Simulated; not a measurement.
# La3Os2O10, PBE: a self-consistent calculation at fixed positions

Program: an electronic-structure code (development build), plane waves with its own PAW datasets. The cell is strained, with displaced atoms. It was generated, and needn't be a real material.

## Input

Lengths are in Å, energies in eV and positions fractional. Keys for the starting density, mixing and convergence are left out.

```yaml
crystal:
  lattice:
    - [3.938819, 4.033715, 0.103685]
    - [4.06393, -4.158009, -0.157008]
    - [3.104839, -0.252956, -6.535733]
  atoms:
    - { symbol: La, position: [0.475821, 0.495018, 0.021702] }
    - { symbol: La, position: [0.238459, 0.746773, 0.503911] }
    - { symbol: La, position: [0.768248, 0.217225, 0.48134] }
    - { symbol: Os, position: [0.137976, 0.146073, 0.829378] }
    - { symbol: Os, position: [0.866017, 0.880408, 0.190627] }
    - { symbol: O, position: [0.862191, 0.878505, 0.884735] }
    - { symbol: O, position: [0.121684, 0.139789, 0.095251] }
    - { symbol: O, position: [0.389535, 0.902151, 0.780506] }
    - { symbol: O, position: [0.085606, 0.625937, 0.220066] }
    - { symbol: O, position: [0.61355, 0.064335, 0.231594] }
    - { symbol: O, position: [0.916691, 0.373237, 0.777705] }
    - { symbol: O, position: [0.340003, 0.381218, 0.747186] }
    - { symbol: O, position: [0.56876, 0.603158, 0.289425] }
    - { symbol: O, position: [0.190677, 0.171849, 0.522517] }
    - { symbol: O, position: [0.813736, 0.824064, 0.449737] }
kpoints:
  mp_grid: { grid: [4, 4, 3], shift: [0.5, 0.5, 0.5] }
magnetization:
  spin_polarized: false
scf:
  occupations: { method: fermi_dirac }
  lower_state_search: "off"
hamiltonian:
  pseudopotentials: { kind: paw }
  xc: pbe
basis:
  ecutwfc: 420
```

## Result

- Free energy: -47198.8383 eV per cell, -3146.5892 eV per atom (its zero depends on the PAW datasets)
- Energy extrapolated to zero smearing: -47198.7400 eV per cell
- Valence electrons: 125
- k-points at the start of the run: 24
- Spin: not polarised

Electrons near each atom are the smooth valence density's integral over a sphere (radii in Å: La 1.40, Os 1.40, O 0.95). The spheres may overlap, only waves up to 11 Å⁻¹ are summed, and the values aren't ionic charges.

| Atom | Electrons |
|---|---|
| La 1 | 8.06 |
| La 2 | 8.15 |
| La 3 | 8.12 |
| Os 4 | 16.61 |
| Os 5 | 16.25 |
| O 6 | 5.60 |
| O 7 | 5.85 |
| O 8 | 5.61 |
| O 9 | 5.67 |
| O 10 | 5.77 |
| O 11 | 5.71 |
| O 12 | 6.11 |
| O 13 | 5.68 |
| O 14 | 5.63 |
| O 15 | 5.89 |

Long-wave Fourier components of the smooth valence density, as its integral over the cell times exp(-iG·r), in electrons:

| h k l | d, Å | Re | Im |
|---|---|---|---|
| 0 0 1 | 6.505 | 3.25 | -2.99 |
| 0 1 0 | 5.407 | 17.2 | -1.15 |
| 1 0 0 | 5.405 | 15.8 | -3.44 |
| 0 1 1 | 5.204 | 23.2 | -3.83 |
| 1 0 1 | 4.897 | 25.6 | -0.55 |
| 1 -1 0 | 4.088 | 27.1 | 8.49 |
| 1 1 1 | 3.965 | 22.7 | -5.64 |
| 1 0 -1 | 3.675 | -17.3 | -3.79 |
| 1 1 0 | 3.603 | 1.69 | 2.31 |
| 1 -1 -1 | 3.564 | 17.3 | 2.09 |
| 0 1 -1 | 3.564 | -17.2 | -1.39 |
| 0 1 2 | 3.392 | 0.02 | -0.56 |
| 1 -1 1 | 3.367 | 15.9 | -0.45 |
| 0 0 2 | 3.253 | -14.5 | 5.59 |

This state isn't known to be the ground state.
